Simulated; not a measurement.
# Al6Ni4La2, a composed functional: a self-consistent calculation at fixed positions

Program: an electronic-structure code (development build), plane waves with its own PAW datasets. The cell is strained, with displaced atoms. It was generated, and needn't be a real material.

## Input

Lengths are in Å, energies in eV and positions fractional. Keys for the starting density, mixing and convergence are left out.

```yaml
crystal:
  lattice:
    - [5.199903, 3.911526, -0.038863]
    - [5.158141, -3.857295, 0.058868]
    - [-0.010103, 0.064091, -5.098961]
  atoms:
    - { symbol: Al, position: [0.486408, 0.919513, 0.780706] }
    - { symbol: Al, position: [0.53821, 0.070973, 0.252331] }
    - { symbol: Al, position: [0.925175, 0.474516, 0.25666] }
    - { symbol: Al, position: [0.082052, 0.529684, 0.7583] }
    - { symbol: Ni, position: [0.203765, 0.202199, 0.996486] }
    - { symbol: Ni, position: [0.826792, 0.814021, 0.508926] }
    - { symbol: Ni, position: [0.785282, 0.788654, 0.005745] }
    - { symbol: Ni, position: [0.202689, 0.207726, 0.502067] }
    - { symbol: Al, position: [0.052773, 0.956321, 0.757269] }
    - { symbol: Al, position: [0.935375, 0.063092, 0.250667] }
    - { symbol: La, position: [0.669473, 0.350488, 0.728298] }
    - { symbol: La, position: [0.354236, 0.654461, 0.246743] }
kpoints:
  mp_grid: { grid: [3, 3, 4], shift: [0.0, 0.0, 0.0] }
magnetization:
  spin_polarized: false
scf:
  occupations: { method: tetrahedron }
  lower_state_search: "off"
hamiltonian:
  pseudopotentials: { kind: paw }
  xc:
    exchange: { pbe: { weight: 1.0, kappa: 0.599, mu: 0.2359 } }
    correlation: pbesol
basis:
  ecutwfc: 420
```

## Result

- Free energy: -39177.3399 eV per cell, -3264.7783 eV per atom (its zero depends on the PAW datasets)
- Valence electrons: 112
- k-points at the start of the run: 19
- Spin: not polarised

Electrons near each atom are the smooth valence density's integral over a sphere (radii in Å: Al 1.40, Ni 1.38, La 1.40). The spheres may overlap, only waves up to 11 Å⁻¹ are summed, and the values aren't ionic charges.

| Atom | Electrons |
|---|---|
| Al 1 | 2.41 |
| Al 2 | 2.41 |
| Al 3 | 2.39 |
| Al 4 | 2.39 |
| Ni 5 | 17.95 |
| Ni 6 | 18.00 |
| Ni 7 | 18.03 |
| Ni 8 | 17.89 |
| Al 9 | 2.46 |
| Al 10 | 2.48 |
| La 11 | 8.27 |
| La 12 | 8.22 |

Long-wave Fourier components of the smooth valence density, as its integral over the cell times exp(-iG·r), in electrons:

| h k l | d, Å | Re | Im |
|---|---|---|---|
| 1 0 0 | 6.246 | 15.5 | 0.20 |
| 0 1 0 | 6.182 | 13.8 | -0.43 |
| 1 1 0 | 5.179 | -39.4 | 0.93 |
| 0 0 1 | 5.098 | -0.44 | 0.80 |
| 1 0 1 | 3.984 | -10.8 | 1.64 |
| 0 1 -1 | 3.977 | -8.70 | 1.66 |
| 1 0 -1 | 3.915 | 3.30 | -0.72 |
| 0 1 1 | 3.890 | 6.23 | 2.07 |
| 1 -1 0 | 3.883 | 53.7 | 0.15 |
| 1 1 -1 | 3.640 | -4.67 | -4.65 |
| 1 1 1 | 3.626 | -4.13 | -5.74 |
| 2 1 0 | 3.167 | -46.7 | 5.07 |
| 1 2 0 | 3.142 | -47.1 | 4.10 |
| 1 -1 1 | 3.127 | 8.13 | 1.99 |

This state isn't known to be the ground state.
